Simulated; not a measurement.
# CeCuGa3, r2SCAN: a self-consistent calculation at fixed positions

Program: an electronic-structure code (development build), plane waves with its own PAW datasets. The cell is strained, with displaced atoms. It was generated, and needn't be a real material.

## Input

Lengths are in Å, energies in eV and positions fractional. Keys for the starting density, mixing and convergence are left out.

```yaml
crystal:
  lattice:
    - [0.037269, 4.1853, -0.001756]
    - [4.194103, 0.037269, -0.021662]
    - [2.142293, 2.113441, -5.142766]
  atoms:
    - { symbol: Ce, position: [0.131749, 0.136197, 0.714736] }
    - { symbol: Cu, position: [0.489768, 0.526976, 0.959031] }
    - { symbol: Ga, position: [0.871819, 0.415125, 0.234994] }
    - { symbol: Ga, position: [0.361261, 0.876036, 0.229598] }
    - { symbol: Ga, position: [0.775279, 0.806949, 0.448185] }
kpoints:
  mp_grid: { grid: [5, 5, 4], shift: [0.0, 0.5, 0.5] }
magnetization:
  spin_polarized: false
scf:
  occupations: { method: fermi_dirac, width: 0.1048 }
  lower_state_search: standard
hamiltonian:
  pseudopotentials: { kind: paw }
  xc: r2scan
basis:
  ecutwfc: 500
```

## Result

- Free energy: -24593.5369 eV per cell, -4918.7074 eV per atom (its zero depends on the PAW datasets)
- Energy extrapolated to zero smearing: -24593.4304 eV per cell
- Valence electrons: 70
- k-points at the start of the run: 50
- Spin: not polarised

Electrons near each atom are the smooth valence density's integral over a sphere (radii in Å: Ce 1.40, Cu 1.40, Ga 1.40). The spheres may overlap, only waves up to 11 Å⁻¹ are summed, and the values aren't ionic charges.

| Atom | Electrons |
|---|---|
| Ce 1 | 9.26 |
| Cu 2 | 18.78 |
| Ga 3 | 12.41 |
| Ga 4 | 12.42 |
| Ga 5 | 12.56 |

Long-wave Fourier components of the smooth valence density, as its integral over the cell times exp(-iG·r), in electrons:

| h k l | d, Å | Re | Im |
|---|---|---|---|
| 0 0 1 | 5.131 | 6.65 | -13.5 |
| 0 1 1 | 3.896 | -10.5 | -4.51 |
| 1 0 1 | 3.876 | -10.5 | -10.8 |
| 1 0 0 | 3.874 | -9.58 | 3.92 |
| 0 1 0 | 3.868 | -9.57 | 9.51 |
| 1 1 1 | 2.989 | 9.77 | 0.33 |
| 1 -1 0 | 2.936 | 9.46 | 1.97 |
| 0 1 2 | 2.664 | -16.6 | 3.24 |
| 1 0 2 | 2.649 | -19.7 | 1.84 |
| 1 0 -1 | 2.647 | -20.2 | -6.44 |
| 0 1 -1 | 2.637 | -22.4 | -3.46 |
| 1 1 2 | 2.591 | 0.64 | 23.7 |
| 1 1 0 | 2.574 | 4.55 | -16.9 |
| 0 0 2 | 2.565 | -0.71 | 6.63 |

This state isn't known to be the ground state.
